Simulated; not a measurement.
# Ge4Pt3Se4, r2SCAN: a self-consistent calculation at fixed positions

Program: an electronic-structure code (development build), plane waves with its own PAW datasets. The cell is a crystal's, with a point defect. It was generated, and needn't be a real material.

## Input

Lengths are in Å, energies in eV and positions fractional. Keys for the starting density, mixing and convergence are left out.

```yaml
crystal:
  lattice:
    - [5.994705, 0.042646, 0.004277]
    - [0.04305, 6.023402, 0.001202]
    - [0.004261, 0.001186, 6.009248]
  atoms:
    - { symbol: Ge, position: [0.377605, 0.132004, 0.630511] }
    - { symbol: Ge, position: [0.643581, 0.849389, 0.089902] }
    - { symbol: Ge, position: [0.120179, 0.137523, 0.11785] }
    - { symbol: Ge, position: [0.864532, 0.855585, 0.59292] }
    - { symbol: Pt, position: [0.008409, 0.229037, 0.490235] }
    - { symbol: Pt, position: [0.482222, 0.764537, 0.523052] }
    - { symbol: Pt, position: [0.530304, 0.282689, 0.002576] }
    - { symbol: Se, position: [0.611022, 0.358954, 0.372874] }
    - { symbol: Se, position: [0.387978, 0.60654, 0.911013] }
    - { symbol: Se, position: [0.888119, 0.333644, 0.905209] }
    - { symbol: Se, position: [0.102142, 0.616421, 0.40026] }
kpoints:
  mp_grid: { grid: [3, 3, 3], shift: [0.0, 0.0, 0.5] }
magnetization:
  spin_polarized: false
scf:
  occupations: { method: fermi_dirac }
  lower_state_search: "off"
hamiltonian:
  pseudopotentials: { kind: paw }
  xc: r2scan
basis:
  ecutwfc: 500
```

## Result

- Free energy: -76735.6567 eV per cell, -6975.9688 eV per atom (its zero depends on the PAW datasets)
- Energy extrapolated to zero smearing: -76735.5997 eV per cell
- Valence electrons: 174
- k-points at the start of the run: 14
- Spin: not polarised

Electrons near each atom are the smooth valence density's integral over a sphere (radii in Å: Ge 1.40, Pt 1.40, Se 1.40). The spheres may overlap, only waves up to 11 Å⁻¹ are summed, and the values aren't ionic charges.

| Atom | Electrons |
|---|---|
| Ge 1 | 13.16 |
| Ge 2 | 12.73 |
| Ge 3 | 13.08 |
| Ge 4 | 13.06 |
| Pt 5 | 17.28 |
| Pt 6 | 17.14 |
| Pt 7 | 17.59 |
| Se 8 | 15.32 |
| Se 9 | 15.45 |
| Se 10 | 15.45 |
| Se 11 | 15.19 |

Long-wave Fourier components of the smooth valence density, as its integral over the cell times exp(-iG·r), in electrons:

| h k l | d, Å | Re | Im |
|---|---|---|---|
| 0 1 0 | 6.023 | -6.25 | -19.0 |
| 0 0 1 | 6.009 | -12.3 | -1.07 |
| 1 0 0 | 5.994 | -14.2 | 2.89 |
| 1 1 0 | 4.279 | 6.76 | -12.0 |
| 0 1 1 | 4.255 | -9.29 | -12.8 |
| 0 1 -1 | 4.253 | -3.65 | -19.7 |
| 1 0 1 | 4.247 | -13.9 | 0.25 |
| 1 0 -1 | 4.241 | -17.7 | 10.2 |
| 1 -1 0 | 4.219 | 3.08 | 16.3 |
| 1 1 1 | 3.488 | 11.2 | -3.93 |
| 1 1 -1 | 3.484 | 6.06 | 0.87 |
| 1 -1 1 | 3.454 | -0.81 | 1.95 |
| 1 -1 -1 | 3.452 | 8.48 | 4.07 |
| 0 2 0 | 3.011 | -42.9 | 1.36 |

This state isn't known to be the ground state.
